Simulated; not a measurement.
# Ce2RhPdSi4, PBE: a self-consistent calculation at fixed positions

Program: an electronic-structure code (development build), plane waves with its own PAW datasets. The cell is a crystal's, with a point defect. It was generated, and needn't be a real material.

## Input

Lengths are in Å, energies in eV and positions fractional. Keys for the starting density, mixing and convergence are left out.

```yaml
crystal:
  lattice:
    - [4.280832, -4.2e-05, -0.008898]
    - [2.140497, -8.342226, -6.5e-05]
    - [0.008795, 0.002223, -4.221283]
  atoms:
    - { symbol: Ce, position: [0.111249, 0.775216, 0.742467] }
    - { symbol: Ce, position: [0.889492, 0.201435, 0.2537] }
    - { symbol: Rh, position: [0.318089, 0.353996, 0.760644] }
    - { symbol: Pd, position: [0.71085, 0.626701, 0.243463] }
    - { symbol: Si, position: [0.782038, 0.498144, 0.744878] }
    - { symbol: Si, position: [0.221046, 0.508873, 0.239799] }
    - { symbol: Si, position: [0.485227, 0.085185, 0.731933] }
    - { symbol: Si, position: [0.50525, 0.925378, 0.213161] }
kpoints:
  mp_grid: { grid: [4, 2, 4], shift: [0.5, 0.5, 0.0] }
magnetization:
  spin_polarized: false
scf:
  occupations: { method: fermi_dirac }
  lower_state_search: "off"
hamiltonian:
  pseudopotentials: { kind: paw }
  xc: pbe
basis:
  ecutwfc: 420
```

## Result

- Free energy: -29076.5058 eV per cell, -3634.5632 eV per atom (its zero depends on the PAW datasets)
- Energy extrapolated to zero smearing: -29076.3201 eV per cell
- Valence electrons: 75
- k-points at the start of the run: 16
- Spin: not polarised

Electrons near each atom are the smooth valence density's integral over a sphere (radii in Å: Ce 1.40, Rh 1.40, Pd 1.40, Si 1.40). The spheres may overlap, only waves up to 11 Å⁻¹ are summed, and the values aren't ionic charges.

| Atom | Electrons |
|---|---|
| Ce 1 | 9.32 |
| Ce 2 | 9.31 |
| Rh 3 | 16.66 |
| Pd 4 | 17.84 |
| Si 5 | 3.76 |
| Si 6 | 3.85 |
| Si 7 | 3.58 |
| Si 8 | 3.38 |

Long-wave Fourier components of the smooth valence density, as its integral over the cell times exp(-iG·r), in electrons:

| h k l | d, Å | Re | Im |
|---|---|---|---|
| 0 1 0 | 8.342 | -17.6 | -0.28 |
| 0 0 1 | 4.221 | 1.31 | -0.91 |
| 0 2 0 | 4.171 | -9.89 | -3.61 |
| 1 1 0 | 4.146 | -6.88 | 0.47 |
| 1 0 0 | 4.146 | -1.53 | 1.52 |
| 0 1 -1 | 3.768 | -10.1 | -0.96 |
| 0 1 1 | 3.765 | 8.43 | 0.73 |
| 1 2 0 | 3.392 | 18.4 | 0.32 |
| 1 -1 0 | 3.392 | 14.4 | -3.59 |
| 0 2 -1 | 2.969 | 24.3 | 3.76 |
| 0 2 1 | 2.965 | -23.8 | -2.70 |
| 1 0 1 | 2.965 | 23.7 | -1.84 |
| 1 1 1 | 2.964 | -24.2 | 0.66 |
| 1 1 -1 | 2.953 | 22.2 | -0.47 |

This state isn't known to be the ground state.
